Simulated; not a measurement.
# Ca2Ti2N4, PBE with spin-orbit coupling: a self-consistent calculation at fixed positions

Program: an electronic-structure code (development build), plane waves with its own PAW datasets. The cell is strained, with displaced atoms. It was generated, and needn't be a real material.

## Input

Lengths are in Å, energies in eV and positions fractional. Keys for the starting density, mixing and convergence are left out.

```yaml
crystal:
  lattice:
    - [3.895535, -0.012117, -0.059346]
    - [-0.011121, 3.574335, -0.006462]
    - [-0.113704, -0.013489, 7.479799]
  atoms:
    - { symbol: Ca, position: [0.252031, 0.756168, 0.853926] }
    - { symbol: Ca, position: [0.761481, 0.243738, 0.154887] }
    - { symbol: Ti, position: [0.246771, 0.741977, 0.414544], spin: 1, spin_axis: [-0.0152, -0.0018, 0.99988] }
    - { symbol: Ti, position: [0.741268, 0.267041, 0.581013], spin: 1, spin_axis: [-0.0152, -0.0018, 0.99988] }
    - { symbol: "N", position: [0.247755, 0.25954, 0.525356] }
    - { symbol: "N", position: [0.731232, 0.745857, 0.469609] }
    - { symbol: "N", position: [0.246483, 0.750859, 0.163139] }
    - { symbol: "N", position: [0.757605, 0.239431, 0.83281] }
kpoints:
  mp_grid: { grid: [5, 5, 3], shift: [0.0, 0.0, 0.5] }
magnetization:
  noncollinear: true
  spin_orbit: true
scf:
  occupations: { method: fermi_dirac, width: 0.0121 }
hamiltonian:
  pseudopotentials: { kind: paw_fr }
  xc: pbe
basis:
  ecutwfc: 420
```

## Result

- Free energy: -10180.0726 eV per cell, -1272.5091 eV per atom (its zero depends on the PAW datasets)
- Energy extrapolated to zero smearing: -10180.0726 eV per cell
- Valence electrons: 64
- k-points at the start of the run: 75
- Spin: spinor wavefunctions, with every site's spin moment under 0.01 μB

Electrons near each atom are the smooth valence density's integral over a sphere (radii in Å: Ca 1.40, Ti 1.40, N 1.02). The spheres may overlap, only waves up to 11 Å⁻¹ are summed, and the values aren't ionic charges.

| Atom | Electrons |
|---|---|
| Ca 1 | 8.55 |
| Ca 2 | 8.53 |
| Ti 3 | 12.23 |
| Ti 4 | 12.19 |
| N 5 | 5.10 |
| N 6 | 5.10 |
| N 7 | 4.84 |
| N 8 | 4.82 |

Long-wave Fourier components of the smooth valence density, as its integral over the cell times exp(-iG·r), in electrons:

| h k l | d, Å | Re | Im |
|---|---|---|---|
| 0 0 1 | 7.477 | -12.9 | -0.63 |
| 1 0 0 | 3.894 | -0.03 | -0.07 |
| 0 0 2 | 3.739 | 7.85 | 0.61 |
| 0 1 0 | 3.574 | -0.85 | 0.06 |
| 1 0 -1 | 3.498 | 4.33 | 0.12 |
| 1 0 1 | 3.412 | -2.28 | -0.98 |
| 0 1 -1 | 3.229 | -3.94 | 0.48 |
| 0 1 1 | 3.220 | 7.50 | 0.43 |
| 1 0 -2 | 2.739 | -14.3 | -0.38 |
| 1 0 2 | 2.657 | 12.7 | -0.51 |
| 1 -1 0 | 2.642 | -23.0 | 0.36 |
| 1 1 0 | 2.625 | 23.0 | -0.50 |
| 0 1 -2 | 2.588 | 16.2 | -0.19 |
| 0 1 2 | 2.579 | -18.2 | 0.77 |

This state isn't known to be the ground state.
